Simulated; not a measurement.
# In2Sn2Ba3, PBE: a self-consistent calculation at fixed positions

Program: an electronic-structure code (development build), plane waves with its own PAW datasets. The cell is disordered. It was generated, and needn't be a real material.

## Input

Lengths are in Å, energies in eV and positions fractional. Keys for the starting density, mixing and convergence are left out.

```yaml
crystal:
  lattice:
    - [7.444573, -1.42018, -1.726982]
    - [-0.077517, 6.672165, 0.718247]
    - [0.8117, -0.046441, 6.226032]
  atoms:
    - { symbol: In, position: [0.363855, 0.174942, 0.067778] }
    - { symbol: In, position: [0.04703, 0.820953, 0.181275] }
    - { symbol: Sn, position: [0.605255, 0.160412, 0.699129] }
    - { symbol: Sn, position: [0.199015, 0.112219, 0.59629] }
    - { symbol: Ba, position: [0.070522, 0.570652, 0.709936] }
    - { symbol: Ba, position: [0.523527, 0.70748, 0.094867] }
    - { symbol: Ba, position: [0.837363, 0.246835, 0.21837] }
kpoints:
  mp_grid: { grid: [3, 3, 3], shift: [0.5, 0.0, 0.5] }
magnetization:
  spin_polarized: false
scf:
  occupations: { method: fermi_dirac }
  lower_state_search: "off"
hamiltonian:
  pseudopotentials: { kind: paw }
  xc: pbe
basis:
  ecutwfc: 420
```

## Result

- Free energy: -41094.3190 eV per cell, -5870.6170 eV per atom (its zero depends on the PAW datasets)
- Energy extrapolated to zero smearing: -41094.2226 eV per cell
- Valence electrons: 84
- k-points at the start of the run: 14
- Spin: not polarised

Electrons near each atom are the smooth valence density's integral over a sphere (radii in Å: In 1.40, Sn 1.40, Ba 1.40). The spheres may overlap, only waves up to 11 Å⁻¹ are summed, and the values aren't ionic charges.

| Atom | Electrons |
|---|---|
| In 1 | 11.39 |
| In 2 | 11.39 |
| Sn 3 | 12.14 |
| Sn 4 | 12.13 |
| Ba 5 | 7.35 |
| Ba 6 | 7.33 |
| Ba 7 | 7.36 |

Long-wave Fourier components of the smooth valence density, as its integral over the cell times exp(-iG·r), in electrons:

| h k l | d, Å | Re | Im |
|---|---|---|---|
| 1 0 0 | 7.567 | 1.12 | -11.9 |
| 0 1 0 | 6.532 | 17.4 | -15.3 |
| 0 0 1 | 6.231 | 6.92 | -0.73 |
| 1 -1 0 | 5.552 | -5.25 | -20.9 |
| 1 0 -1 | 5.001 | -10.0 | 7.53 |
| 0 1 1 | 4.697 | 9.71 | 7.34 |
| 1 0 1 | 4.639 | -6.17 | -6.22 |
| 1 1 0 | 4.501 | -3.87 | 6.51 |
| 1 -1 -1 | 4.424 | 2.13 | 7.44 |
| 0 1 -1 | 4.341 | -14.4 | 6.84 |
| 1 -1 1 | 3.913 | 1.25 | -10.5 |
| 2 0 0 | 3.783 | 6.20 | -12.3 |
| 1 1 1 | 3.664 | -6.07 | -6.10 |
| 1 1 -1 | 3.633 | 4.60 | 13.8 |

This state isn't known to be the ground state.
